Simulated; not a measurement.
# Al4Ag4, PBE with spin-orbit coupling: a self-consistent calculation at fixed positions

Program: an electronic-structure code (development build), plane waves with its own PAW datasets. The cell is strained, with displaced atoms. It was generated, and needn't be a real material.

## Input

Lengths are in Å, energies in eV and positions fractional. Keys for the starting density, mixing and convergence are left out.

```yaml
crystal:
  lattice:
    - [4.372035, 2.514327, -0.00102]
    - [-1.461607, 2.52171, 0.00112]
    - [-1.462699, 0.843835, 8.77661]
  atoms:
    - { symbol: Al, position: [0.187713, 0.397391, 0.135039] }
    - { symbol: Al, position: [0.721075, 0.912978, 0.131567] }
    - { symbol: Al, position: [0.317289, 0.079774, 0.875275] }
    - { symbol: Al, position: [0.770281, 0.520265, 0.892646] }
    - { symbol: Ag, position: [0.431428, 0.652159, 0.619312] }
    - { symbol: Ag, position: [0.947737, 0.118713, 0.628796] }
    - { symbol: Ag, position: [0.069179, 0.761985, 0.366732] }
    - { symbol: Ag, position: [0.562286, 0.284213, 0.372691] }
kpoints:
  mp_grid: { grid: [4, 6, 2], shift: [0.5, 0.5, 0.5] }
magnetization:
  noncollinear: true
  spin_orbit: true
scf:
  occupations: { method: fermi_dirac }
hamiltonian:
  pseudopotentials: { kind: paw_fr }
  xc: pbe
basis:
  ecutwfc: 420
```

## Result

- Free energy: -32521.3551 eV per cell, -4065.1694 eV per atom (its zero depends on the PAW datasets)
- Energy extrapolated to zero smearing: -32521.3029 eV per cell
- Valence electrons: 88
- k-points at the start of the run: 24
- Spin: spinor wavefunctions, with every site's spin moment under 0.01 μB

Electrons near each atom are the smooth valence density's integral over a sphere (radii in Å: Al 1.40, Ag 1.40). The spheres may overlap, only waves up to 11 Å⁻¹ are summed, and the values aren't ionic charges.

| Atom | Electrons |
|---|---|
| Al 1 | 2.21 |
| Al 2 | 2.28 |
| Al 3 | 2.13 |
| Al 4 | 2.19 |
| Ag 5 | 18.22 |
| Ag 6 | 18.15 |
| Ag 7 | 18.28 |
| Ag 8 | 18.23 |

Long-wave Fourier components of the smooth valence density, as its integral over the cell times exp(-iG·r), in electrons:

| h k l | d, Å | Re | Im |
|---|---|---|---|
| 0 0 1 | 8.776 | -43.1 | -1.37 |
| 1 0 0 | 5.020 | 0.19 | -1.92 |
| 1 0 -1 | 4.549 | 0.40 | 1.54 |
| 0 0 2 | 4.388 | -1.61 | -0.09 |
| 1 0 1 | 4.188 | 0.92 | 2.13 |
| 1 0 -2 | 3.473 | -1.70 | 1.39 |
| 1 0 2 | 3.157 | -3.07 | -1.14 |
| 0 0 3 | 2.925 | 35.2 | 2.32 |
| 0 1 1 | 2.876 | -0.10 | 1.31 |
| 0 1 0 | 2.875 | 0.21 | 1.73 |
| 1 0 -3 | 2.640 | 0.86 | -0.76 |
| 0 1 2 | 2.610 | 0.52 | -3.20 |
| 0 1 -1 | 2.608 | 0.37 | -4.02 |
| 1 -1 -1 | 2.516 | 28.0 | -9.44 |

This state isn't known to be the ground state.
